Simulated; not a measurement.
# B2Ni2ZnTa, PBE: a self-consistent calculation at fixed positions

Program: an electronic-structure code (development build), plane waves with its own PAW datasets. The cell is a crystal's, with a point defect. It was generated, and needn't be a real material.

## Input

Lengths are in Å, energies in eV and positions fractional. Keys for the starting density, mixing and convergence are left out.

```yaml
crystal:
  lattice:
    - [2.617971, 4.45945, -0.066739]
    - [-2.506896, 4.395321, -0.036665]
    - [-0.016596, -0.032946, 2.823415]
  atoms:
    - { symbol: B, position: [0.345296, 0.321817, 0.025284] }
    - { symbol: B, position: [0.666183, 0.668097, 0.035527] }
    - { symbol: Ni, position: [0.508962, 0.498078, 0.488862] }
    - { symbol: Zn, position: [0.499886, 0.001235, 0.49452] }
    - { symbol: Ni, position: [0.011, 0.474279, 0.46186] }
    - { symbol: Ta, position: [0.009284, 0.989048, 0.048316] }
kpoints:
  mp_grid: { grid: [4, 4, 6], shift: [0.5, 0.5, 0.0] }
magnetization:
  spin_polarized: false
scf:
  occupations: { method: fermi_dirac, width: 0.0112 }
  lower_state_search: "off"
hamiltonian:
  pseudopotentials: { kind: paw }
  xc: pbe
basis:
  ecutwfc: 420
```

## Result

- Free energy: -25241.7350 eV per cell, -4206.9558 eV per atom (its zero depends on the PAW datasets)
- Energy extrapolated to zero smearing: -25241.7346 eV per cell
- Valence electrons: 67
- k-points at the start of the run: 48
- Spin: not polarised

Electrons near each atom are the smooth valence density's integral over a sphere (radii in Å: B 1.15, Ni 1.38, Zn 1.40, Ta 1.40). The spheres may overlap, only waves up to 11 Å⁻¹ are summed, and the values aren't ionic charges.

| Atom | Electrons |
|---|---|
| B 1 | 3.15 |
| B 2 | 3.15 |
| Ni 3 | 18.43 |
| Zn 4 | 12.44 |
| Ni 5 | 18.38 |
| Ta 6 | 11.03 |

Long-wave Fourier components of the smooth valence density, as its integral over the cell times exp(-iG·r), in electrons:

| h k l | d, Å | Re | Im |
|---|---|---|---|
| 1 0 0 | 4.483 | -2.95 | -0.67 |
| 1 1 0 | 4.426 | -2.75 | -1.97 |
| 0 1 0 | 4.387 | -13.9 | -2.22 |
| 0 0 1 | 2.823 | -26.1 | -6.70 |
| 2 1 0 | 2.585 | -9.89 | 0.58 |
| 1 -1 0 | 2.562 | -0.04 | 1.15 |
| 1 2 0 | 2.530 | -0.80 | 4.11 |
| 1 0 -1 | 2.412 | 11.4 | 2.88 |
| 1 1 -1 | 2.405 | 10.9 | 0.56 |
| 0 1 -1 | 2.376 | 19.9 | 0.11 |
| 0 1 1 | 2.372 | 19.2 | 4.54 |
| 1 0 1 | 2.366 | 10.8 | -3.01 |
| 1 1 1 | 2.355 | 9.97 | 2.66 |
| 2 0 0 | 2.241 | 33.3 | -3.31 |

This state isn't known to be the ground state.
